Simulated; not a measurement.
# Zn2Ce4Br4, PBE +U: a self-consistent calculation at fixed positions

Program: an electronic-structure code (development build), plane waves with its own PAW datasets. The cell is a known structure type with other elements put in, at an estimated volume. It was generated, and needn't be a real material.

## Input

Lengths are in Å, energies in eV and positions fractional. Keys for the starting density, mixing and convergence are left out.

```yaml
crystal:
  lattice:
    - [7.81886, 0.0, 0.0]
    - [0.0, 7.81886, 0.0]
    - [0.0, 0.0, 4.529211]
  atoms:
    - { symbol: Zn, position: [0.0, 0.0, 0.0] }
    - { symbol: Zn, position: [0.5, 0.5, 0.0] }
    - { symbol: Ce, position: [0.17965, 0.67965, 0.5] }
    - { symbol: Ce, position: [0.32035, 0.17965, 0.5] }
    - { symbol: Ce, position: [0.82035, 0.32035, 0.5] }
    - { symbol: Ce, position: [0.67965, 0.82035, 0.5] }
    - { symbol: Br, position: [0.38192, 0.88192, 0.0] }
    - { symbol: Br, position: [0.11808, 0.38192, 0.0] }
    - { symbol: Br, position: [0.61808, 0.11808, 0.0] }
    - { symbol: Br, position: [0.88192, 0.61808, 0.0] }
kpoints:
  mp_grid: { grid: [3, 3, 4], shift: [0.5, 0.5, 0.5] }
magnetization:
  spin_polarized: false
scf:
  occupations: { method: fermi_dirac }
hamiltonian:
  pseudopotentials: { kind: paw }
  xc: pbe
  hubbard:
    projectors: all-electron-ortho-atomic
    sites: [{ species: Br, l: p, u_eff: 5.61 }]
basis:
  ecutwfc: 420
```

## Result

- Free energy: -44070.3126 eV per cell, -4407.0313 eV per atom (its zero depends on the PAW datasets)
- Energy extrapolated to zero smearing: -44069.6072 eV per cell
- Valence electrons: 100
- k-points at the start of the run: 6
- Spin: not polarised

Electrons near each atom are the smooth valence density's integral over a sphere (radii in Å: Zn 1.40, Ce 1.40, Br 1.40). The spheres may overlap, only waves up to 11 Å⁻¹ are summed, and the values aren't ionic charges.

| Atom | Electrons |
|---|---|
| Zn 1 | 10.98 |
| Zn 2 | 10.98 |
| Ce 3 | 9.29 |
| Ce 4 | 9.29 |
| Ce 5 | 9.29 |
| Ce 6 | 9.29 |
| Br 7 | 6.34 |
| Br 8 | 6.34 |
| Br 9 | 6.34 |
| Br 10 | 6.34 |

Eigenvalues of the Hubbard occupation matrices (for one spin):

- Br 7 4p: 0.88 0.90 0.91
- Br 8 4p: 0.88 0.90 0.91
- Br 9 4p: 0.88 0.90 0.91
- Br 10 4p: 0.88 0.90 0.91

Long-wave Fourier components of the smooth valence density, as its integral over the cell times exp(-iG·r), in electrons:

| h k l | d, Å | Re | Im |
|---|---|---|---|
| 1 1 0 | 5.529 | 3.33 | 0.00 |
| 1 -1 0 | 5.529 | 3.33 | 0.00 |
| 0 0 1 | 4.529 | 8.85 | 0.00 |
| 0 2 0 | 3.909 | 4.28 | 0.00 |
| 2 0 0 | 3.909 | 4.28 | 0.00 |
| 1 1 1 | 3.504 | 14.3 | 0.00 |
| 1 1 -1 | 3.504 | 14.3 | 0.00 |
| 1 -1 1 | 3.504 | 14.3 | 0.00 |
| 1 -1 -1 | 3.504 | 14.3 | 0.00 |
| 1 2 0 | 3.497 | -5.98 | 0.00 |
| 1 -2 0 | 3.497 | 5.98 | 0.00 |
| 2 1 0 | 3.497 | 5.98 | 0.00 |
| 2 -1 0 | 3.497 | -5.98 | 0.00 |
| 0 2 1 | 2.959 | 28.9 | 0.00 |

This state isn't known to be the ground state.
